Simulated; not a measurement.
# Cu2FeSnS4, r2SCAN +U: a self-consistent calculation at fixed positions

Program: an electronic-structure code (development build), plane waves with its own PAW datasets. The cell matches entry 9004745 of the Crystallography Open Database, at 0.967 times its volume per atom.

## Input

Lengths are in Å, energies in eV and positions fractional. Keys for the starting density, mixing and convergence are left out.

```yaml
crystal:
  lattice:
    - [-2.69463632, 2.69463632, 5.30372863]
    - [2.69463632, -2.69463632, 5.30372863]
    - [2.69463632, 2.69463632, -5.30372863]
  atoms:
    - { symbol: Cu, position: [0.75, 0.25, 0.5] }
    - { symbol: Cu, position: [0.25, 0.75, 0.5] }
    - { symbol: Fe, position: [0.0, 0.0, 0.0] }
    - { symbol: Sn, position: [0.5, 0.5, 0.0] }
    - { symbol: S, position: [0.62593, 0.62593, 0.51162] }
    - { symbol: S, position: [0.37407, 0.88569, 0.0] }
    - { symbol: S, position: [0.11431, 0.11431, 0.48838] }
    - { symbol: S, position: [0.88569, 0.37407, 0.0] }
kpoints:
  mp_grid: { grid: [4, 4, 5], shift: [0.0, 0.0, 0.5] }
magnetization:
  spin_polarized: true
scf:
  occupations: { method: fermi_dirac, width: 0.0206 }
hamiltonian:
  pseudopotentials: { kind: paw }
  xc: r2scan
  hubbard:
    projectors: atomic
    sites:
      - { species: Cu, l: d, u_eff: 3.97 }
      - { species: Fe, l: d, u_eff: 1.74 }
basis:
  ecutwfc: 500
```

## Result

- Free energy: -27412.8103 eV per cell, -3426.6013 eV per atom (its zero depends on the PAW datasets)
- Energy extrapolated to zero smearing: -27412.8103 eV per cell
- Valence electrons: 92
- k-points at the start of the run: 27
- Spin: collinear
- Total spin moment of the cell: about 4.0 μB

Electrons near each atom are the smooth valence density's integral over a sphere (radii in Å: Cu 1.40, Fe 1.40, Sn 1.40, S 1.32). The spheres may overlap, only waves up to 11 Å⁻¹ are summed, and the values aren't ionic charges. The spin moments are the program's own, from other spheres that don't overlap.

| Atom | Electrons | Spin moment, μB |
|---|---|---|
| Cu 1 | 18.82 | 0.04 |
| Cu 2 | 18.82 | 0.04 |
| Fe 3 | 15.51 | 3.33 |
| Sn 4 | 12.46 | 0.00 |
| S 5 | 5.54 | 0.05 |
| S 6 | 5.54 | 0.05 |
| S 7 | 5.54 | 0.05 |
| S 8 | 5.54 | 0.05 |

Long-wave Fourier components of the smooth valence density, as its integral over the cell times exp(-iG·r), in electrons:

| h k l | d, Å | Re | Im |
|---|---|---|---|
| 1 1 -1 | 5.304 | -10.4 | 0.00 |
| 0 1 0 | 4.805 | 3.30 | 0.00 |
| 0 1 -1 | 4.805 | 3.30 | 0.00 |
| 1 0 0 | 4.805 | 3.30 | 0.00 |
| 1 0 -1 | 4.805 | 3.30 | 0.00 |
| 0 0 1 | 3.811 | -9.76 | 0.00 |
| 1 -1 0 | 3.811 | -9.76 | 0.00 |
| 0 2 -1 | 3.095 | 49.4 | 11.1 |
| 1 1 0 | 3.095 | 49.4 | -11.1 |
| 1 1 -2 | 3.095 | 49.4 | -11.1 |
| 2 0 -1 | 3.095 | 49.4 | 11.1 |
| 1 2 -2 | 2.956 | 2.98 | 0.00 |
| 1 2 -1 | 2.956 | 2.98 | 0.00 |
| 2 1 -2 | 2.956 | 2.98 | 0.00 |

This state isn't known to be the ground state.
